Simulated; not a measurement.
# Co4Pr4Al2, a composed functional: a self-consistent calculation at fixed positions

Program: an electronic-structure code (development build), plane waves with its own PAW datasets. The cell matches entry 8104102 of the Crystallography Open Database, at 0.999 times its volume per atom.

## Input

Lengths are in Å, energies in eV and positions fractional. Keys for the starting density, mixing and convergence are left out.

```yaml
crystal:
  lattice:
    - [4.79631, 2.803804, 0.0]
    - [4.79631, -2.803804, 0.0]
    - [1.861908, 0.0, -7.529272]
  atoms:
    - { symbol: Co, position: [0.28106, 0.99858, 0.99405] }
    - { symbol: Co, position: [0.00142, 0.71894, 0.50595] }
    - { symbol: Co, position: [0.71894, 0.00142, 0.00595] }
    - { symbol: Co, position: [0.99858, 0.28106, 0.49405] }
    - { symbol: Pr, position: [0.50019, 0.20831, 0.64571] }
    - { symbol: Pr, position: [0.79169, 0.49981, 0.85429] }
    - { symbol: Pr, position: [0.49981, 0.79169, 0.35429] }
    - { symbol: Pr, position: [0.20831, 0.50019, 0.14571] }
    - { symbol: Al, position: [0.1252, 0.8748, 0.75] }
    - { symbol: Al, position: [0.8748, 0.1252, 0.25] }
kpoints:
  mp_grid: { grid: [4, 4, 3], shift: [0.5, 0.5, 0.5] }
magnetization:
  spin_polarized: false
scf:
  occupations: { method: fermi_dirac, width: 0.0686 }
  lower_state_search: "off"
hamiltonian:
  pseudopotentials: { kind: paw }
  xc:
    exchange: { pbe: { weight: 1.0, kappa: 1.112, mu: 0.2562 } }
    correlation: pbe
basis:
  ecutwfc: 420
```

## Result

- Free energy: -49583.7360 eV per cell, -4958.3736 eV per atom (its zero depends on the PAW datasets)
- Energy extrapolated to zero smearing: -49583.3308 eV per cell
- Valence electrons: 126
- k-points at the start of the run: 16
- Spin: not polarised

Electrons near each atom are the smooth valence density's integral over a sphere (radii in Å: Co 1.39, Pr 1.40, Al 1.40). The spheres may overlap, only waves up to 11 Å⁻¹ are summed, and the values aren't ionic charges.

| Atom | Electrons |
|---|---|
| Co 1 | 16.65 |
| Co 2 | 16.65 |
| Co 3 | 16.65 |
| Co 4 | 16.65 |
| Pr 5 | 10.48 |
| Pr 6 | 10.48 |
| Pr 7 | 10.48 |
| Pr 8 | 10.48 |
| Al 9 | 2.18 |
| Al 10 | 2.18 |

Long-wave Fourier components of the smooth valence density, as its integral over the cell times exp(-iG·r), in electrons:

| h k l | d, Å | Re | Im |
|---|---|---|---|
| 0 1 0 | 4.804 | 13.2 | 0.00 |
| 1 0 0 | 4.804 | 13.2 | 0.00 |
| 1 1 0 | 4.656 | -17.0 | 0.00 |
| 1 0 1 | 4.298 | -31.8 | 0.00 |
| 0 1 1 | 4.298 | 31.8 | 0.00 |
| 0 1 -1 | 3.840 | 13.2 | 0.00 |
| 1 0 -1 | 3.840 | -13.2 | 0.00 |
| 0 0 2 | 3.765 | 45.9 | 0.00 |
| 1 1 2 | 3.346 | 18.3 | 0.00 |
| 1 0 2 | 3.159 | 12.9 | 0.00 |
| 0 1 2 | 3.159 | 12.9 | 0.00 |
| 1 -1 0 | 2.804 | -15.1 | 0.00 |
| 0 1 -2 | 2.800 | 28.6 | 0.00 |
| 1 0 -2 | 2.800 | 28.6 | 0.00 |

This state isn't known to be the ground state.
